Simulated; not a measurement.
# Fe2C2O6, r2SCAN: a self-consistent calculation at fixed positions

Program: an electronic-structure code (development build), plane waves with its own PAW datasets. The cell is a slab in vacuum. It was generated, and needn't be a real material.

## Input

Lengths are in Å, energies in eV and positions fractional. Keys for the starting density, mixing and convergence are left out.

```yaml
crystal:
  lattice:
    - [4.42892, 0.0, 0.0]
    - [2.388375, 3.802943, 0.0]
    - [0.0, 0.0, 20.40128648]
  atoms:
    - { symbol: Fe, position: [0.939003, 0.966927, 0.41664039], spin: 4.0 }
    - { symbol: Fe, position: [0.262322, 0.305249, 0.52595711], spin: -4.0 }
    - { symbol: C, position: [0.916194, 0.977933, 0.58158784], spin: 0.0 }
    - { symbol: C, position: [0.603725, 0.633785, 0.4709598], spin: 0.0 }
    - { symbol: O, position: [0.204705, 0.684647, 0.58335961], spin: 0.0 }
    - { symbol: O, position: [0.918426, 0.255757, 0.58245107], spin: 0.0 }
    - { symbol: O, position: [0.647002, 0.962359, 0.5831891], spin: 0.0 }
    - { symbol: O, position: [0.330184, 0.90951, 0.47064021], spin: 0.0 }
    - { symbol: O, position: [0.608278, 0.346475, 0.47166324], spin: 0.0 }
    - { symbol: O, position: [0.886383, 0.624403, 0.47017811], spin: 0.0 }
kpoints:
  mp_grid: { grid: [5, 5, 1], shift: [0.0, 0.5, 0.0] }
magnetization:
  spin_polarized: true
scf:
  occupations: { method: cold, width: 0.0313 }
hamiltonian:
  pseudopotentials: { kind: paw }
  xc: r2scan
efield:
  axis: 3
  dipole_correction: true
basis:
  ecutwfc: 500
```

## Result

- Free energy: -12879.7237 eV per cell, -1287.9724 eV per atom (its zero depends on the PAW datasets)
- Energy extrapolated to zero smearing: -12879.7221 eV per cell
- Valence electrons: 76
- k-points at the start of the run: 13
- Spin: collinear
- Total spin moment of the cell: about -0.7 μB

Electrons near each atom are the smooth valence density's integral over a sphere (radii in Å: Fe 1.40, C 1.06, O 0.95). The spheres may overlap, only waves up to 11 Å⁻¹ are summed, and the values aren't ionic charges. The spin moments are the program's own, from other spheres that don't overlap.

| Atom | Electrons | Spin moment, μB |
|---|---|---|
| Fe 1 | 15.61 | 2.94 |
| Fe 2 | 16.15 | -3.71 |
| C 3 | 6.47 | 0.00 |
| C 4 | 6.69 | 0.00 |
| O 5 | 6.04 | -0.14 |
| O 6 | 6.03 | -0.11 |
| O 7 | 6.08 | -0.11 |
| O 8 | 6.25 | -0.01 |
| O 9 | 6.12 | 0.00 |
| O 10 | 6.19 | -0.01 |

Long-wave Fourier components of the smooth valence density, as its integral over the cell times exp(-iG·r), in electrons:

| h k l | d, Å | Re | Im |
|---|---|---|---|
| 0 0 1 | 20.401 | -69.7 | 1.60 |
| 0 0 2 | 10.201 | 52.8 | -2.49 |
| 0 0 3 | 6.800 | -30.4 | 2.13 |
| 0 0 4 | 5.100 | 8.77 | -0.42 |
| 0 0 5 | 4.080 | 7.09 | -2.13 |
| 1 1 0 | 3.903 | 3.74 | 9.99 |
| 1 1 1 | 3.833 | -1.95 | -13.6 |
| 1 1 -1 | 3.833 | -1.84 | -3.49 |
| 0 1 0 | 3.803 | 9.38 | -4.08 |
| 1 0 0 | 3.751 | 11.0 | -1.30 |
| 0 1 1 | 3.739 | -3.81 | 0.80 |
| 0 1 -1 | 3.739 | -10.5 | 8.17 |
| 1 0 1 | 3.689 | -5.33 | -0.67 |
| 1 0 -1 | 3.689 | -12.5 | 5.04 |

This state isn't known to be the ground state.
